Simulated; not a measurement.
# Na2O4Fe2, PBEsol +U: a self-consistent calculation at fixed positions

Program: an electronic-structure code (development build), plane waves with its own PAW datasets. The cell is a known structure type with other elements put in, at an estimated volume. It was generated, and needn't be a real material.

## Input

Lengths are in Å, energies in eV and positions fractional. Keys for the starting density, mixing and convergence are left out.

```yaml
crystal:
  lattice:
    - [3.062712, 0.0, 0.0]
    - [-3.062712, 5.304778, 0.0]
    - [0.0, -1.768256, 5.118361]
  atoms:
    - { symbol: Na, position: [0.0, 0.0, 0.0] }
    - { symbol: Na, position: [0.0, 0.5, 0.0] }
    - { symbol: O, position: [0.234, 0.234, 0.702] }
    - { symbol: O, position: [0.234, 0.734, 0.702] }
    - { symbol: O, position: [0.766, 0.266, 0.298] }
    - { symbol: O, position: [0.766, 0.766, 0.298] }
    - { symbol: Fe, position: [0.5, 0.0, 0.5], spin: 4.0 }
    - { symbol: Fe, position: [0.5, 0.5, 0.5], spin: -4.0 }
kpoints:
  mp_grid: { grid: [7, 4, 4], shift: [0.0, 0.0, 0.0] }
magnetization:
  spin_polarized: true
scf:
  occupations: { method: fermi_dirac, width: 0.0162 }
hamiltonian:
  pseudopotentials: { kind: paw }
  xc: pbesol
  hubbard:
    projectors: all-electron-ortho-atomic
    sites:
      - { species: Fe, l: d, u_eff: 1.54 }
      - { species: O, l: p, u_eff: 0.0 }
    v: [{ species: [Fe, O], l: [d, p], v: 0.66, r_cut: 2.458 }]
basis:
  ecutwfc: 420
```

## Result

- Free energy: -14093.2477 eV per cell, -1761.6560 eV per atom (its zero depends on the PAW datasets)
- Energy extrapolated to zero smearing: -14093.2477 eV per cell
- Valence electrons: 74
- k-points at the start of the run: 58
- Spin: collinear
- Total spin moment of the cell: about 0.0 μB

Electrons near each atom are the smooth valence density's integral over a sphere (radii in Å: Na 1.40, O 0.95, Fe 1.40). The spheres may overlap, only waves up to 11 Å⁻¹ are summed, and the values aren't ionic charges. The spin moments are the program's own, from other spheres that don't overlap.

| Atom | Electrons | Spin moment, μB |
|---|---|---|
| Na 1 | 8.61 | -0.01 |
| Na 2 | 8.61 | 0.01 |
| O 3 | 5.68 | 0.10 |
| O 4 | 5.68 | -0.10 |
| O 5 | 5.68 | -0.10 |
| O 6 | 5.68 | 0.10 |
| Fe 7 | 15.78 | 3.74 |
| Fe 8 | 15.78 | -3.74 |

Long-wave Fourier components of the smooth valence density, as its integral over the cell times exp(-iG·r), in electrons:

| h k l | d, Å | Re | Im |
|---|---|---|---|
| 0 0 1 | 5.118 | -18.4 | 0.00 |
| 0 2 -1 | 2.614 | -6.43 | 0.00 |
| 1 0 0 | 2.614 | -6.44 | 0.00 |
| 1 -2 0 | 2.614 | -6.44 | 0.00 |
| 0 0 2 | 2.559 | 19.6 | 0.00 |
| 0 2 0 | 2.507 | 17.0 | 0.00 |
| 1 0 -1 | 2.507 | 17.0 | 0.00 |
| 1 -2 1 | 2.507 | 17.0 | 0.00 |
| 0 2 -2 | 2.182 | 41.8 | 0.00 |
| 1 0 1 | 2.182 | 41.8 | 0.00 |
| 1 -2 -1 | 2.182 | 41.8 | 0.00 |
| 0 2 1 | 2.007 | -0.35 | 0.00 |
| 1 0 -2 | 2.007 | -0.33 | 0.00 |
| 1 -2 2 | 2.007 | -0.33 | 0.00 |

This state isn't known to be the ground state.
